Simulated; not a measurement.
# Hf10Ga6, PBE: a self-consistent calculation at fixed positions

Program: an electronic-structure code (development build), plane waves with its own PAW datasets. The cell is disordered. It was generated, and needn't be a real material.

## Input

Lengths are in Å, energies in eV and positions fractional. Keys for the starting density, mixing and convergence are left out.

```yaml
crystal:
  lattice:
    - [8.079418, 1.275501, -0.666059]
    - [1.301874, 7.439163, -0.685421]
    - [0.000702, 0.176699, 5.593319]
  atoms:
    - { symbol: Hf, position: [0.39346, 0.8746, 0.236487] }
    - { symbol: Hf, position: [0.831446, 0.75404, 0.934904] }
    - { symbol: Hf, position: [0.814203, 0.381675, 0.772803] }
    - { symbol: Hf, position: [0.747674, 0.803198, 0.432786] }
    - { symbol: Ga, position: [0.516826, 0.379876, 0.917245] }
    - { symbol: Ga, position: [0.220664, 0.504381, 0.928437] }
    - { symbol: Ga, position: [0.41108, 0.052274, 0.792105] }
    - { symbol: Ga, position: [0.515483, 0.14189, 0.468429] }
    - { symbol: Ga, position: [0.487896, 0.490573, 0.318758] }
    - { symbol: Ga, position: [0.898716, 0.475962, 0.228803] }
    - { symbol: Hf, position: [0.147028, 0.216331, 0.029801] }
    - { symbol: Hf, position: [0.066703, 0.114842, 0.478139] }
    - { symbol: Hf, position: [0.121825, 0.713251, 0.331556] }
    - { symbol: Hf, position: [0.754207, 0.129196, 0.171757] }
    - { symbol: Hf, position: [0.497938, 0.694669, 0.71564] }
    - { symbol: Hf, position: [0.136623, 0.851941, 0.849475] }
kpoints:
  mp_grid: { grid: [3, 3, 3], shift: [0.0, 0.5, 0.5] }
magnetization:
  spin_polarized: false
scf:
  occupations: { method: fermi_dirac }
  lower_state_search: "off"
hamiltonian:
  pseudopotentials: { kind: paw }
  xc: pbe
basis:
  ecutwfc: 420
```

## Result

- Free energy: -179905.4539 eV per cell, -11244.0909 eV per atom (its zero depends on the PAW datasets)
- Energy extrapolated to zero smearing: -179905.2184 eV per cell
- Valence electrons: 338
- k-points at the start of the run: 14
- Spin: not polarised

Electrons near each atom are the smooth valence density's integral over a sphere (radii in Å: Hf 1.40, Ga 1.40). The spheres may overlap, only waves up to 11 Å⁻¹ are summed, and the values aren't ionic charges.

| Atom | Electrons |
|---|---|
| Hf 1 | 24.15 |
| Hf 2 | 24.21 |
| Hf 3 | 24.11 |
| Hf 4 | 24.21 |
| Ga 5 | 12.48 |
| Ga 6 | 12.38 |
| Ga 7 | 12.35 |
| Ga 8 | 12.26 |
| Ga 9 | 12.18 |
| Ga 10 | 12.36 |
| Hf 11 | 24.34 |
| Hf 12 | 24.13 |
| Hf 13 | 24.02 |
| Hf 14 | 24.05 |
| Hf 15 | 24.25 |
| Hf 16 | 24.25 |

Long-wave Fourier components of the smooth valence density, as its integral over the cell times exp(-iG·r), in electrons:

| h k l | d, Å | Re | Im |
|---|---|---|---|
| 1 0 0 | 7.736 | 13.9 | 2.54 |
| 0 1 0 | 7.157 | 22.1 | 32.1 |
| 1 1 0 | 6.394 | 11.2 | -30.4 |
| 0 0 1 | 5.576 | 22.0 | -9.30 |
| 1 0 -1 | 4.658 | 15.8 | -1.58 |
| 1 -1 0 | 4.564 | -0.92 | -9.47 |
| 0 1 -1 | 4.479 | -14.9 | 4.64 |
| 1 0 1 | 4.400 | 13.9 | -20.1 |
| 1 1 -1 | 4.385 | -31.5 | 4.20 |
| 0 1 1 | 4.323 | -19.9 | -37.4 |
| 1 1 1 | 4.041 | 23.7 | 14.4 |
| 2 1 0 | 3.990 | -19.6 | -23.3 |
| 2 0 0 | 3.868 | -5.72 | -9.23 |
| 1 2 0 | 3.746 | -35.4 | -17.3 |

This state isn't known to be the ground state.
